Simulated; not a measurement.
# VF4, a composed functional: a self-consistent calculation at fixed positions

Program: an electronic-structure code (development build), plane waves with its own PAW datasets. The cell is a known structure type with other elements put in, at an estimated volume. It was generated, and needn't be a real material.

## Input

Lengths are in Å, energies in eV and positions fractional. Keys for the starting density, mixing and convergence are left out.

```yaml
crystal:
  lattice:
    - [0.0, 3.79694, 0.0]
    - [3.79694, 0.0, 0.0]
    - [1.89847, 1.89847, -3.717251]
  atoms:
    - { symbol: V, position: [0.0, 0.0, 0.0], spin: 2.0 }
    - { symbol: F, position: [0.237, 0.237, 0.526] }
    - { symbol: F, position: [0.763, 0.763, 0.474] }
    - { symbol: F, position: [0.5, 0.0, 0.0] }
    - { symbol: F, position: [0.0, 0.5, 0.0] }
kpoints:
  mp_grid: { grid: [3, 3, 3], shift: [0, 0, 0] }
magnetization:
  spin_polarized: true
scf:
  occupations: { method: methfessel_paxton, width: 0.0446 }
hamiltonian:
  pseudopotentials: { kind: paw }
  xc:
    exchange: pbe
    correlation: pbe
    exx: [{ coeff: 0.398, omega: 0.594 }, { coeff: 0.055 }]
basis:
  ecutwfc: 420
```

## Result

The hybrid ran on the mesh above. Its free energy and density were then corrected to a 5×5×5 mesh, by adding the change that a PBE run showed between the two meshes.

- Free energy: -6145.9578 eV per cell, -1229.1916 eV per atom (its zero depends on the PAW datasets)
- Valence electrons: 41
- k-points at the start of the run: 6
- Spin: collinear
- Total spin moment of the cell: about 1.0 μB

Electrons near each atom are the smooth valence density's integral over a sphere (radii in Å: V 1.40, F 0.96). The spheres may overlap, only waves up to 11 Å⁻¹ are summed, and the values aren't ionic charges. The spin moments are the program's own, from other spheres that don't overlap.

| Atom | Electrons | Spin moment, μB |
|---|---|---|
| V 1 | 13.69 | 0.78 |
| F 2 | 6.76 | -0.04 |
| F 3 | 6.76 | -0.04 |
| F 4 | 6.82 | 0.03 |
| F 5 | 6.82 | 0.03 |

Long-wave Fourier components of the smooth valence density, as its integral over the cell times exp(-iG·r), in electrons:

| h k l | d, Å | Re | Im |
|---|---|---|---|
| 0 0 1 | 3.717 | 9.15 | 0.00 |
| 0 1 0 | 3.381 | 9.54 | 0.00 |
| 0 1 1 | 3.381 | 9.54 | 0.00 |
| 1 0 0 | 3.381 | 9.54 | 0.00 |
| 1 0 1 | 3.381 | 9.54 | 0.00 |
| 1 1 1 | 2.685 | 7.34 | 0.00 |
| 1 -1 0 | 2.685 | 7.34 | 0.00 |
| 1 1 0 | 2.176 | -11.2 | 0.00 |
| 1 1 2 | 2.176 | -11.2 | 0.00 |
| 1 -1 1 | 2.176 | -11.2 | 0.00 |
| 1 -1 -1 | 2.176 | -11.2 | 0.00 |
| 0 1 2 | 2.075 | 3.72 | 0.00 |
| 0 1 -1 | 2.075 | 3.72 | 0.00 |
| 1 0 2 | 2.075 | 3.72 | 0.00 |

This state isn't known to be the ground state.
